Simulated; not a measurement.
# Cl4Se4Hg6, PBE: a self-consistent calculation at fixed positions

Program: an electronic-structure code (development build), plane waves with its own PAW datasets. The cell is a slab in vacuum. It was generated, and needn't be a real material.

## Input

Lengths are in Å, energies in eV and positions fractional. Keys for the starting density, mixing and convergence are left out.

```yaml
crystal:
  lattice:
    - [7.959173, 0.0, 0.0]
    - [-2.620881, 7.510773, 0.0]
    - [0.0, 0.0, 22.56203442]
  atoms:
    - { symbol: Cl, position: [0.202714, 0.863566, 0.46803593] }
    - { symbol: Cl, position: [0.940244, 0.048198, 0.5923053] }
    - { symbol: Cl, position: [0.47275, 0.620837, 0.58356246] }
    - { symbol: Cl, position: [0.634891, 0.353866, 0.45274864] }
    - { symbol: Se, position: [0.464396, 0.135899, 0.62076883] }
    - { symbol: Se, position: [0.945445, 0.550284, 0.59899297] }
    - { symbol: Se, position: [0.707823, 0.867312, 0.43784926] }
    - { symbol: Se, position: [0.120907, 0.330029, 0.45629702] }
    - { symbol: Hg, position: [0.639071, 0.051627, 0.52780427] }
    - { symbol: Hg, position: [0.223719, 0.12412, 0.37520752] }
    - { symbol: Hg, position: [0.272872, 0.265333, 0.54042562] }
    - { symbol: Hg, position: [0.880089, 0.710903, 0.50983498] }
    - { symbol: Hg, position: [0.2287, 0.823409, 0.62479248] }
    - { symbol: Hg, position: [0.383227, 0.613851, 0.43652431] }
kpoints:
  mp_grid: { grid: [3, 3, 1], shift: [0.5, 0.5, 0.0] }
magnetization:
  spin_polarized: false
scf:
  occupations: { method: fermi_dirac }
hamiltonian:
  pseudopotentials: { kind: paw }
  xc: pbe
basis:
  ecutwfc: 420
efield:
  axis: 3
  dipole_correction: true
```

## Result

- Free energy: -109077.8375 eV per cell, -7791.2741 eV per atom (its zero depends on the PAW datasets)
- Energy extrapolated to zero smearing: -109077.7216 eV per cell
- Valence electrons: 212
- k-points at the start of the run: 5
- Spin: not polarised

Electrons near each atom are the smooth valence density's integral over a sphere (radii in Å: Cl 1.28, Se 1.40, Hg 1.40). The spheres may overlap, only waves up to 11 Å⁻¹ are summed, and the values aren't ionic charges.

| Atom | Electrons |
|---|---|
| Cl 1 | 6.16 |
| Cl 2 | 6.12 |
| Cl 3 | 6.10 |
| Cl 4 | 6.11 |
| Se 5 | 14.83 |
| Se 6 | 14.79 |
| Se 7 | 14.84 |
| Se 8 | 14.95 |
| Hg 9 | 18.42 |
| Hg 10 | 18.40 |
| Hg 11 | 18.51 |
| Hg 12 | 18.51 |
| Hg 13 | 18.48 |
| Hg 14 | 18.47 |

Long-wave Fourier components of the smooth valence density, as its integral over the cell times exp(-iG·r), in electrons:

| h k l | d, Å | Re | Im |
|---|---|---|---|
| 0 0 1 | 22.562 | -184 | 15.7 |
| 0 0 2 | 11.281 | 115 | -21.3 |
| 0 0 3 | 7.521 | -38.0 | 13.1 |
| 1 0 0 | 7.515 | -5.56 | -34.0 |
| 0 1 0 | 7.511 | 18.6 | 2.79 |
| 1 0 1 | 7.130 | 2.70 | 23.7 |
| 1 0 -1 | 7.130 | 6.34 | 22.3 |
| 0 1 1 | 7.126 | -19.9 | -1.04 |
| 0 1 -1 | 7.126 | -4.99 | -5.30 |
| 1 -1 0 | 6.487 | 10.4 | -7.67 |
| 1 0 2 | 6.254 | 1.69 | -0.23 |
| 1 0 -2 | 6.254 | -5.44 | 5.57 |
| 0 1 2 | 6.252 | 5.50 | -0.76 |
| 0 1 -2 | 6.252 | -8.51 | 8.23 |

This state isn't known to be the ground state.
